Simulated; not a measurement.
# W2Cl8S2, PBE: a self-consistent calculation at fixed positions

Program: an electronic-structure code (development build), plane waves with its own PAW datasets. The cell is strained, with displaced atoms. It was generated, and needn't be a real material.

## Input

Lengths are in Å, energies in eV and positions fractional. Keys for the starting density, mixing and convergence are left out.

```yaml
crystal:
  lattice:
    - [8.361847, -0.005843, 0.161525]
    - [-2.233342, 5.755728, -0.055284]
    - [-1.596319, -0.156458, 6.8605]
  atoms:
    - { symbol: W, position: [0.795561, 0.123987, 0.268223] }
    - { symbol: W, position: [0.225372, 0.89507, 0.794465] }
    - { symbol: Cl, position: [0.558467, 0.128368, 0.286332] }
    - { symbol: Cl, position: [0.490421, 0.921847, 0.740885] }
    - { symbol: Cl, position: [0.080759, 0.09679, 0.322675] }
    - { symbol: Cl, position: [0.916544, 0.870004, 0.653807] }
    - { symbol: S, position: [0.717434, 0.306089, 0.943178] }
    - { symbol: S, position: [0.257296, 0.677474, 0.031803] }
    - { symbol: Cl, position: [0.722939, 0.493615, 0.427943] }
    - { symbol: Cl, position: [0.268537, 0.552568, 0.570204] }
    - { symbol: Cl, position: [0.885168, 0.75158, 0.137425] }
    - { symbol: Cl, position: [0.070662, 0.270072, 0.81618] }
kpoints:
  mp_grid: { grid: [3, 3, 3], shift: [0.5, 0.5, 0.0] }
magnetization:
  spin_polarized: false
scf:
  occupations: { method: fermi_dirac }
  lower_state_search: "off"
hamiltonian:
  pseudopotentials: { kind: paw }
  xc: pbe
basis:
  ecutwfc: 420
```

## Result

- Free energy: -31204.1232 eV per cell, -2600.3436 eV per atom (its zero depends on the PAW datasets)
- Energy extrapolated to zero smearing: -31203.9873 eV per cell
- Valence electrons: 96
- k-points at the start of the run: 14
- Spin: not polarised

Electrons near each atom are the smooth valence density's integral over a sphere (radii in Å: W 1.40, Cl 1.28, S 1.32). The spheres may overlap, only waves up to 11 Å⁻¹ are summed, and the values aren't ionic charges.

| Atom | Electrons |
|---|---|
| W 1 | 12.37 |
| W 2 | 12.31 |
| Cl 3 | 6.53 |
| Cl 4 | 6.24 |
| Cl 5 | 6.22 |
| Cl 6 | 6.16 |
| S 7 | 4.99 |
| S 8 | 5.33 |
| Cl 9 | 6.14 |
| Cl 10 | 6.10 |
| Cl 11 | 6.10 |
| Cl 12 | 6.09 |

Long-wave Fourier components of the smooth valence density, as the integral over the cell of the density times exp(-iG·r), in electrons:

| h k l | d, Å | Re | Im |
|---|---|---|---|
| 1 0 0 | 7.633 | 11.6 | 2.95 |
| 0 0 1 | 6.890 | -0.64 | 1.04 |
| 0 1 0 | 5.752 | 18.7 | -0.03 |
| 1 0 -1 | 5.724 | -24.5 | -2.65 |
| 1 -1 0 | 5.680 | -13.0 | -0.08 |
| 1 -1 -1 | 4.683 | -12.4 | 0.00 |
| 1 0 1 | 4.665 | 25.9 | -4.41 |
| 0 1 -1 | 4.471 | 17.0 | 2.24 |
| 0 1 1 | 4.362 | -12.0 | 2.22 |
| 1 -1 1 | 4.134 | -3.67 | -5.77 |
| 1 1 0 | 3.960 | 16.7 | 0.50 |
| 2 -1 0 | 3.890 | 21.3 | 4.30 |
| 2 0 0 | 3.816 | -15.6 | -0.87 |
| 2 -1 -1 | 3.701 | 0.33 | 0.94 |

This state isn't known to be the ground state.
